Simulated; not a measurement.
# LuCu2Si2, PBE: a self-consistent calculation at fixed positions

Program: an electronic-structure code (development build), plane waves with its own PAW datasets. The cell is a known structure type with other elements put in, then strained and with its atoms displaced. It was generated, and needn't be a real material.

## Input

Lengths are in Å, energies in eV and positions fractional. Keys for the starting density, mixing and convergence are left out.

```yaml
crystal:
  lattice:
    - [-0.026668, 3.926905, -0.021804]
    - [3.981951, -0.026668, 0.094013]
    - [1.859099, 1.977612, -4.963532]
  atoms:
    - { symbol: Lu, position: [0.977335, 0.03332, 0.986004] }
    - { symbol: Cu, position: [0.77304, 0.240566, 0.528834] }
    - { symbol: Cu, position: [0.230817, 0.733339, 0.506722] }
    - { symbol: Si, position: [0.370093, 0.355728, 0.259014] }
    - { symbol: Si, position: [0.611841, 0.612683, 0.752237] }
kpoints:
  mp_grid: { grid: [5, 5, 4], shift: [0.0, 0.0, 0.5] }
magnetization:
  spin_polarized: false
scf:
  occupations: { method: fermi_dirac }
  lower_state_search: "off"
hamiltonian:
  pseudopotentials: { kind: paw }
  xc: pbe
basis:
  ecutwfc: 420
```

## Result

- Free energy: -29256.5595 eV per cell, -5851.3119 eV per atom (its zero depends on the PAW datasets)
- Energy extrapolated to zero smearing: -29256.5457 eV per cell
- Valence electrons: 71
- k-points at the start of the run: 50
- Spin: not polarised

Electrons near each atom are the smooth valence density's integral over a sphere (radii in Å: Lu 1.40, Cu 1.40, Si 1.40). The spheres may overlap, only waves up to 11 Å⁻¹ are summed, and the values aren't ionic charges.

| Atom | Electrons |
|---|---|
| Lu 1 | 22.86 |
| Cu 2 | 19.04 |
| Cu 3 | 19.00 |
| Si 4 | 3.62 |
| Si 5 | 3.76 |

Long-wave Fourier components of the smooth valence density, as its integral over the cell times exp(-iG·r), in electrons:

| h k l | d, Å | Re | Im |
|---|---|---|---|
| 0 0 1 | 4.995 | -12.7 | 5.69 |
| 0 1 0 | 3.757 | 15.6 | -4.34 |
| 1 0 1 | 3.668 | 9.90 | 5.10 |
| 1 0 0 | 3.641 | 20.5 | 2.52 |
| 0 1 1 | 3.638 | 19.3 | -2.57 |
| 1 -1 0 | 2.813 | -10.8 | 8.26 |
| 1 1 1 | 2.776 | -9.35 | 1.72 |
| 0 1 -1 | 2.615 | 14.8 | -4.73 |
| 1 0 2 | 2.553 | 22.6 | 3.15 |
| 1 0 -1 | 2.527 | 14.4 | 0.74 |
| 0 0 2 | 2.498 | 39.3 | -3.06 |
| 0 1 2 | 2.496 | 11.7 | 0.13 |
| 1 -1 1 | 2.495 | 39.1 | 1.15 |
| 1 1 0 | 2.454 | 40.7 | 0.78 |

This state isn't known to be the ground state.
